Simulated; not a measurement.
# Zr2C2, revPBE: a self-consistent calculation at fixed positions

Program: an electronic-structure code (development build), plane waves with its own PAW datasets. The cell is a known structure type with other elements put in, at an estimated volume. It was generated, and needn't be a real material.

## Input

Lengths are in Å, energies in eV and positions fractional. Keys for the starting density, mixing and convergence are left out.

```yaml
crystal:
  lattice:
    - [0.0, 3.003583, 0.0]
    - [3.003583, 0.0, 0.0]
    - [1.501791, 1.501791, -5.136758]
  atoms:
    - { symbol: Zr, position: [0.0, 0.0, 0.0] }
    - { symbol: Zr, position: [0.75, 0.25, 0.5] }
    - { symbol: C, position: [0.5, 0.5, 0.0] }
    - { symbol: C, position: [0.25, 0.75, 0.5] }
kpoints:
  mp_grid: { grid: [6, 6, 4], shift: [0.0, 0.0, 0.5] }
magnetization:
  spin_polarized: false
scf:
  occupations: { method: fermi_dirac, width: 0.0215 }
  lower_state_search: "off"
hamiltonian:
  pseudopotentials: { kind: paw }
  xc: revpbe
basis:
  ecutwfc: 420
```

## Result

- Free energy: -8878.5156 eV per cell, -2219.6289 eV per atom (its zero depends on the PAW datasets)
- Energy extrapolated to zero smearing: -8878.5142 eV per cell
- Valence electrons: 32
- k-points at the start of the run: 42
- Spin: not polarised

Electrons near each atom are the smooth valence density's integral over a sphere (radii in Å: Zr 1.40, C 1.06). The spheres may overlap, only waves up to 11 Å⁻¹ are summed, and the values aren't ionic charges.

| Atom | Electrons |
|---|---|
| Zr 1 | 10.87 |
| Zr 2 | 10.87 |
| C 3 | 4.02 |
| C 4 | 4.02 |

Long-wave Fourier components of the smooth valence density, as its integral over the cell times exp(-iG·r), in electrons:

| h k l | d, Å | Re | Im |
|---|---|---|---|
| 0 1 0 | 2.883 | 3.35 | -3.35 |
| 0 1 1 | 2.883 | 3.35 | 3.35 |
| 1 0 0 | 2.883 | 3.35 | 3.35 |
| 1 0 1 | 2.883 | 3.35 | -3.35 |
| 0 0 2 | 2.568 | 14.3 | 0.00 |
| 0 1 2 | 2.258 | 2.37 | -2.37 |
| 1 0 2 | 2.258 | 2.37 | 2.37 |
| 0 1 -1 | 2.258 | 2.37 | 2.37 |
| 1 0 -1 | 2.258 | 2.37 | -2.37 |
| 1 1 2 | 1.963 | 8.31 | 0.00 |
| 1 1 0 | 1.963 | 8.31 | 0.00 |
| 1 -1 1 | 1.963 | 8.31 | 0.00 |
| 1 -1 -1 | 1.963 | 8.31 | 0.00 |
| 0 1 3 | 1.696 | 1.44 | 1.44 |

This state isn't known to be the ground state.
